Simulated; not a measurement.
# Si4N4, a composed functional: a self-consistent calculation at fixed positions

Program: an electronic-structure code (development build), plane waves with its own PAW datasets. The cell is a known structure type with other elements put in, at an estimated volume. It was generated, and needn't be a real material.

## Input

Lengths are in Å, energies in eV and positions fractional. Keys for the starting density, mixing and convergence are left out.

```yaml
crystal:
  lattice:
    - [4.482806, 0.0, 0.0]
    - [0.0, 4.482806, 0.0]
    - [0.0, 0.0, 4.482806]
  atoms:
    - { symbol: Si, position: [0.84, 0.84, 0.84] }
    - { symbol: Si, position: [0.66, 0.16, 0.34] }
    - { symbol: Si, position: [0.34, 0.66, 0.16] }
    - { symbol: Si, position: [0.16, 0.34, 0.66] }
    - { symbol: "N", position: [0.14, 0.14, 0.14] }
    - { symbol: "N", position: [0.36, 0.86, 0.64] }
    - { symbol: "N", position: [0.64, 0.36, 0.86] }
    - { symbol: "N", position: [0.86, 0.64, 0.36] }
kpoints:
  mp_grid: { grid: [4, 4, 4], shift: [0.5, 0.5, 0.5] }
magnetization:
  spin_polarized: false
scf:
  occupations: { method: fermi_dirac }
  lower_state_search: "off"
hamiltonian:
  pseudopotentials: { kind: paw }
  xc: { exchange: { rpw86: 0.87, pbe: 0.13 }, correlation: lda }
basis:
  ecutwfc: 420
```

## Result

- Free energy: -4206.0442 eV per cell, -525.7555 eV per atom (its zero depends on the PAW datasets)
- Energy extrapolated to zero smearing: -4205.9815 eV per cell
- Valence electrons: 36
- k-points at the start of the run: 4
- Spin: not polarised

Electrons near each atom are the smooth valence density's integral over a sphere (radii in Å: Si 1.40, N 1.02). The spheres may overlap, only waves up to 11 Å⁻¹ are summed, and the values aren't ionic charges.

| Atom | Electrons |
|---|---|
| Si 1 | 3.12 |
| Si 2 | 3.12 |
| Si 3 | 3.12 |
| Si 4 | 3.12 |
| N 5 | 4.62 |
| N 6 | 4.62 |
| N 7 | 4.62 |
| N 8 | 4.62 |

Long-wave Fourier components of the smooth valence density, as its integral over the cell times exp(-iG·r), in electrons:

| h k l | d, Å | Re | Im |
|---|---|---|---|
| 0 1 1 | 3.170 | 0.00 | -4.89 |
| 0 1 -1 | 3.170 | 0.00 | -4.89 |
| 1 0 1 | 3.170 | 0.00 | -4.89 |
| 1 0 -1 | 3.170 | 0.00 | 4.89 |
| 1 1 0 | 3.170 | 0.00 | -4.89 |
| 1 -1 0 | 3.170 | 0.00 | -4.89 |
| 1 1 1 | 2.588 | 3.43 | 4.03 |
| 1 1 -1 | 2.588 | 3.43 | -4.03 |
| 1 -1 1 | 2.588 | 3.43 | -4.03 |
| 1 -1 -1 | 2.588 | 3.43 | 4.03 |
| 0 0 2 | 2.241 | -2.24 | 0.00 |
| 0 2 0 | 2.241 | -2.24 | 0.00 |
| 2 0 0 | 2.241 | -2.24 | 0.00 |
| 0 1 2 | 2.005 | 0.00 | -5.05 |

This state isn't known to be the ground state.
